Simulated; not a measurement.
# B3Sn2K2, PBE: a self-consistent calculation at fixed positions

Program: an electronic-structure code (development build), plane waves with its own PAW datasets. The cell is a known structure type with other elements put in, then strained and with its atoms displaced. It was generated, and needn't be a real material.

## Input

Lengths are in Å, energies in eV and positions fractional. Keys for the starting density, mixing and convergence are left out.

```yaml
crystal:
  lattice:
    - [3.021731, 1.786136, 4.610903]
    - [-3.085512, 1.629365, 4.707843]
    - [-0.167658, -3.388311, 4.64951]
  atoms:
    - { symbol: B, position: [0.006411, 0.994909, 0.495678] }
    - { symbol: B, position: [0.4956, 0.007622, 0.998296] }
    - { symbol: B, position: [0.002562, 0.503123, 0.987516] }
    - { symbol: Sn, position: [0.239163, 0.241319, 0.246441] }
    - { symbol: Sn, position: [0.76317, 0.761092, 0.754803] }
    - { symbol: K, position: [0.995229, 0.015089, 0.001234] }
    - { symbol: K, position: [0.504111, 0.491109, 0.496106] }
kpoints:
  mp_grid: { grid: [4, 4, 4], shift: [0.5, 0.5, 0.5] }
magnetization:
  spin_polarized: false
scf:
  occupations: { method: fermi_dirac }
  lower_state_search: "off"
hamiltonian:
  pseudopotentials: { kind: paw }
  xc: pbe
basis:
  ecutwfc: 420
```

## Result

- Free energy: -15581.8635 eV per cell, -2225.9805 eV per atom (its zero depends on the PAW datasets)
- Energy extrapolated to zero smearing: -15581.7942 eV per cell
- Valence electrons: 55
- k-points at the start of the run: 32
- Spin: not polarised

Electrons near each atom are the smooth valence density's integral over a sphere (radii in Å: B 1.15, Sn 1.40, K 1.40). The spheres may overlap, only waves up to 11 Å⁻¹ are summed, and the values aren't ionic charges.

| Atom | Electrons |
|---|---|
| B 1 | 2.92 |
| B 2 | 2.67 |
| B 3 | 2.92 |
| Sn 4 | 12.93 |
| Sn 5 | 12.98 |
| K 6 | 7.96 |
| K 7 | 7.93 |

Long-wave Fourier components of the smooth valence density, as its integral over the cell times exp(-iG·r), in electrons:

| h k l | d, Å | Re | Im |
|---|---|---|---|
| 1 0 0 | 4.959 | 4.00 | 0.18 |
| 0 1 0 | 4.850 | 3.64 | -1.05 |
| 0 0 1 | 4.775 | 2.84 | -0.09 |
| 1 1 1 | 4.654 | -10.2 | -0.91 |
| 0 1 1 | 4.304 | -9.98 | -0.22 |
| 1 1 0 | 4.123 | -9.53 | 0.18 |
| 1 0 1 | 4.068 | -9.53 | 0.43 |
| 1 -1 0 | 3.049 | 25.4 | 0.01 |
| 1 0 -1 | 3.034 | 25.3 | -0.17 |
| 1 2 1 | 2.924 | 24.1 | -0.64 |
| 0 1 -1 | 2.902 | 24.2 | -0.28 |
| 2 1 1 | 2.890 | 23.8 | -0.47 |
| 1 1 2 | 2.872 | 23.9 | -0.45 |
| 1 -1 -1 | 2.643 | -3.10 | 1.15 |

This state isn't known to be the ground state.
